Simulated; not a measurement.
# Al4Sr2, PBE: a self-consistent calculation at fixed positions

Program: an electronic-structure code (development build), plane waves with its own PAW datasets. The cell is a known structure type with other elements put in, then strained and with its atoms displaced. It was generated, and needn't be a real material.

## Input

Lengths are in Å, energies in eV and positions fractional. Keys for the starting density, mixing and convergence are left out.

```yaml
crystal:
  lattice:
    - [0.000711, 4.111102, 4.094417]
    - [4.103592, -0.010578, 4.105707]
    - [4.095687, 4.114487, -0.002674]
  atoms:
    - { symbol: Al, position: [0.616587, 0.627156, 0.624207] }
    - { symbol: Al, position: [0.129105, 0.608267, 0.625756] }
    - { symbol: Al, position: [0.649301, 0.610752, 0.131647] }
    - { symbol: Al, position: [0.616335, 0.119767, 0.635632] }
    - { symbol: Sr, position: [0.989462, 0.005837, 0.997818] }
    - { symbol: Sr, position: [0.251287, 0.246294, 0.243035] }
kpoints:
  mp_grid: { grid: [4, 4, 4], shift: [0.0, 0.5, 0.0] }
magnetization:
  spin_polarized: false
scf:
  occupations: { method: fermi_dirac }
  lower_state_search: "off"
hamiltonian:
  pseudopotentials: { kind: paw }
  xc: pbe
basis:
  ecutwfc: 420
```

## Result

- Free energy: -9239.9387 eV per cell, -1539.9898 eV per atom (its zero depends on the PAW datasets)
- Energy extrapolated to zero smearing: -9239.8855 eV per cell
- Valence electrons: 32
- k-points at the start of the run: 32
- Spin: not polarised

Electrons near each atom are the smooth valence density's integral over a sphere (radii in Å: Al 1.40, Sr 1.40). The spheres may overlap, only waves up to 11 Å⁻¹ are summed, and the values aren't ionic charges.

| Atom | Electrons |
|---|---|
| Al 1 | 2.00 |
| Al 2 | 1.99 |
| Al 3 | 2.00 |
| Al 4 | 1.98 |
| Sr 5 | 8.14 |
| Sr 6 | 8.14 |

Long-wave Fourier components of the smooth valence density, as its integral over the cell times exp(-iG·r), in electrons:

| h k l | d, Å | Re | Im |
|---|---|---|---|
| 0 1 0 | 4.753 | 4.65 | -5.11 |
| 0 0 1 | 4.741 | 5.04 | -4.57 |
| 1 1 1 | 4.737 | 4.22 | 5.06 |
| 1 0 0 | 4.736 | 4.67 | -4.22 |
| 1 0 1 | 4.118 | 0.35 | 0.28 |
| 1 1 0 | 4.101 | -0.27 | 0.06 |
| 0 1 1 | 4.099 | 0.12 | -0.58 |
| 0 1 -1 | 2.911 | 8.81 | -0.38 |
| 1 -1 0 | 2.908 | 8.77 | 0.28 |
| 1 1 2 | 2.903 | 8.76 | 0.75 |
| 1 2 1 | 2.902 | 8.76 | 0.43 |
| 2 1 1 | 2.901 | 8.74 | 0.56 |
| 1 0 -1 | 2.896 | 8.75 | 0.14 |
| 1 -1 1 | 2.485 | 3.71 | -3.38 |

This state isn't known to be the ground state.
